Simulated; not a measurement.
# Ba, PBE: a self-consistent calculation at fixed positions

Program: an electronic-structure code (development build), plane waves with its own PAW datasets. The system is an isolated atom, molecule or cluster in a periodic box.

## Input

Lengths are in Å, energies in eV and positions fractional. Keys for the starting density, mixing and convergence are left out.

```yaml
crystal:
  lattice:
    - [7.503839, 0.0, 0.0]
    - [0.0, 5.341121, 0.0]
    - [0.0, 0.0, 5.82997]
  atoms:
    - { symbol: Ba, position: [0.535061, 0.63305, 0.109528] }
kpoints:
  mp_grid: { grid: [1, 1, 1], shift: [0.0, 0.0, 0.0] }
magnetization:
  spin_polarized: false
scf:
  occupations: { method: fermi_dirac }
  lower_state_search: "off"
hamiltonian:
  pseudopotentials: { kind: paw }
  xc: pbe
basis:
  ecutwfc: 420
```

## Result

- Free energy: -5949.9442 eV per cell, -5949.9442 eV per atom (its zero depends on the PAW datasets)
- Energy extrapolated to zero smearing: -5949.9437 eV per cell
- Valence electrons: 10
- k-points at the start of the run: 1
- Spin: not polarised

Electrons near each atom are the smooth valence density's integral over a sphere (radii in Å: Ba 1.40). The spheres may overlap, only waves up to 11 Å⁻¹ are summed, and the values aren't ionic charges.

| Atom | Electrons |
|---|---|
| Ba 1 | 7.19 |

Long-wave Fourier components of the smooth valence density, as its integral over the cell times exp(-iG·r), in electrons:

| h k l | d, Å | Re | Im |
|---|---|---|---|
| 1 0 0 | 7.504 | -7.73 | 1.73 |
| 0 0 1 | 5.830 | 5.17 | -4.25 |
| 0 1 0 | 5.341 | -4.14 | 4.58 |
| 1 0 1 | 4.604 | -3.54 | 4.54 |
| 1 0 -1 | 4.604 | -5.14 | -2.60 |
| 1 1 0 | 4.351 | 2.65 | -4.68 |
| 1 -1 0 | 4.351 | 4.39 | 3.11 |
| 0 1 1 | 3.938 | -0.23 | 4.85 |
| 0 1 -1 | 3.938 | -4.80 | 0.71 |
| 2 0 0 | 3.752 | 4.43 | -2.09 |
| 1 1 1 | 3.487 | -0.74 | -4.20 |
| 1 1 -1 | 3.487 | 3.98 | -1.53 |
| 1 -1 1 | 3.487 | 4.25 | -0.31 |
| 1 -1 -1 | 3.487 | 1.12 | 4.11 |

This state isn't known to be the ground state.
